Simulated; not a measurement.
# Ba2NWO6, r2SCAN0: a self-consistent calculation at fixed positions

Program: an electronic-structure code (development build), plane waves with its own PAW datasets. The cell is a known structure type with other elements put in, at an estimated volume. It was generated, and needn't be a real material.

## Input

Lengths are in Å, energies in eV and positions fractional. Keys for the starting density, mixing and convergence are left out.

```yaml
crystal:
  lattice:
    - [0.0, 5.492143, 0.0]
    - [5.492143, 0.0, 0.0]
    - [2.746072, 2.746072, -4.26223]
  atoms:
    - { symbol: Ba, position: [0.75, 0.25, 0.5] }
    - { symbol: Ba, position: [0.25, 0.75, 0.5] }
    - { symbol: "N", position: [0.0, 0.0, 0.0] }
    - { symbol: W, position: [0.5, 0.5, 0.0] }
    - { symbol: O, position: [0.238, 0.272, 0.0] }
    - { symbol: O, position: [0.272, 0.762, 0.0] }
    - { symbol: O, position: [0.762, 0.728, 0.0] }
    - { symbol: O, position: [0.728, 0.238, 0.0] }
    - { symbol: O, position: [0.28, 0.28, 0.44] }
    - { symbol: O, position: [0.72, 0.72, 0.56] }
kpoints:
  mp_grid: { grid: [2, 2, 3], shift: [0, 0, 0] }
magnetization:
  spin_polarized: false
scf:
  occupations: { method: fermi_dirac }
hamiltonian:
  pseudopotentials: { kind: paw }
  xc: r2scan0
basis:
  ecutwfc: 500
```

## Result

The hybrid ran on the mesh above. Its free energy and density were then corrected to a 4×4×4 mesh, by adding the change that an r2SCAN run showed between the two meshes.

- Free energy: -26114.8961 eV per cell, -2611.4896 eV per atom (its zero depends on the PAW datasets)
- Valence electrons: 75
- k-points at the start of the run: 8
- Spin: not polarised

Electrons near each atom are the smooth valence density's integral over a sphere (radii in Å: Ba 1.40, N 1.02, W 1.40, O 0.95). The spheres may overlap, only waves up to 11 Å⁻¹ are summed, and the values aren't ionic charges.

| Atom | Electrons |
|---|---|
| Ba 1 | 7.39 |
| Ba 2 | 7.39 |
| N 3 | 4.00 |
| W 4 | 13.71 |
| O 5 | 5.74 |
| O 6 | 5.74 |
| O 7 | 5.74 |
| O 8 | 5.74 |
| O 9 | 5.78 |
| O 10 | 5.78 |

Long-wave Fourier components of the smooth valence density, as its integral over the cell times exp(-iG·r), in electrons:

| h k l | d, Å | Re | Im |
|---|---|---|---|
| 0 1 0 | 4.617 | -8.74 | 0.00 |
| 0 1 1 | 4.617 | -8.74 | 0.00 |
| 1 0 0 | 4.617 | -8.74 | 0.00 |
| 1 0 1 | 4.617 | -8.74 | 0.00 |
| 0 0 1 | 4.262 | 13.4 | 0.00 |
| 1 1 1 | 3.884 | 12.5 | 0.00 |
| 1 -1 0 | 3.884 | 12.5 | 0.00 |
| 1 1 0 | 2.871 | 7.44 | 0.00 |
| 1 1 2 | 2.871 | 7.44 | 0.00 |
| 1 -1 1 | 2.871 | 7.45 | 0.00 |
| 1 -1 -1 | 2.871 | 7.45 | 0.00 |
| 0 2 1 | 2.746 | 6.94 | 0.00 |
| 2 0 1 | 2.746 | 6.94 | 0.00 |
| 0 1 2 | 2.524 | 0.50 | 0.00 |

This state isn't known to be the ground state.
